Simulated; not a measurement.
# CsCrF3, a composed functional: a self-consistent calculation at fixed positions

Program: an electronic-structure code (development build), plane waves with its own PAW datasets. The cell is a known structure type with other elements put in, at an estimated volume. It was generated, and needn't be a real material.

## Input

Lengths are in Å, energies in eV and positions fractional. Keys for the starting density, mixing and convergence are left out.

```yaml
crystal:
  lattice:
    - [4.11548854, 0.0, 0.0]
    - [0.0, 4.11548854, 0.0]
    - [0.0, 0.0, 4.11548854]
  atoms:
    - { symbol: Cs, position: [0.5, 0.5, 0.5] }
    - { symbol: Cr, position: [0.0, 0.0, 0.0] }
    - { symbol: F, position: [0.5, 0.0, 0.0] }
    - { symbol: F, position: [0.0, 0.5, 0.0] }
    - { symbol: F, position: [0.0, 0.0, 0.5] }
kpoints:
  mp_grid: { grid: [3, 3, 3], shift: [0, 0, 0] }
magnetization:
  spin_polarized: false
scf:
  occupations: { method: cold, width: 0.2163 }
hamiltonian:
  pseudopotentials: { kind: paw }
  xc:
    exchange: hjs_pbesol
    correlation: pbesol
    exx: { coeff: 0.311, omega: 0.162 }
basis:
  ecutwfc: 420
```

## Result

The hybrid ran on the mesh above. Its free energy and density were then corrected to a 5×5×5 mesh, by adding the change that a PBEsol run showed between the two meshes.

- Free energy: -11388.8365 eV per cell, -2277.7673 eV per atom (its zero depends on the PAW datasets)
- Valence electrons: 44
- k-points at the start of the run: 4
- Spin: not polarised

Electrons near each atom are the smooth valence density's integral over a sphere (radii in Å: Cs 1.40, Cr 1.40, F 0.96). The spheres may overlap, only waves up to 11 Å⁻¹ are summed, and the values aren't ionic charges.

| Atom | Electrons |
|---|---|
| Cs 1 | 6.77 |
| Cr 2 | 13.43 |
| F 3 | 6.77 |
| F 4 | 6.77 |
| F 5 | 6.77 |

Long-wave Fourier components of the smooth valence density, as the integral over the cell of the density times exp(-iG·r), in electrons:

| h k l | d, Å | Re | Im |
|---|---|---|---|
| 0 0 1 | 4.115 | 12.3 | 0.00 |
| 0 1 0 | 4.115 | 12.3 | 0.00 |
| 1 0 0 | 4.115 | 12.3 | 0.00 |
| 0 1 1 | 2.910 | 6.53 | 0.00 |
| 0 1 -1 | 2.910 | 6.53 | 0.00 |
| 1 0 1 | 2.910 | 6.53 | 0.00 |
| 1 0 -1 | 2.910 | 6.53 | 0.00 |
| 1 1 0 | 2.910 | 6.53 | 0.00 |
| 1 -1 0 | 2.910 | 6.53 | 0.00 |
| 1 1 1 | 2.376 | -7.82 | 0.00 |
| 1 1 -1 | 2.376 | -7.82 | 0.00 |
| 1 -1 1 | 2.376 | -7.82 | 0.00 |
| 1 -1 -1 | 2.376 | -7.82 | 0.00 |
| 0 0 2 | 2.058 | 19.9 | 0.00 |

This state isn't known to be the ground state. Spin polarisation was switched off, and a magnetic state may lie much lower.
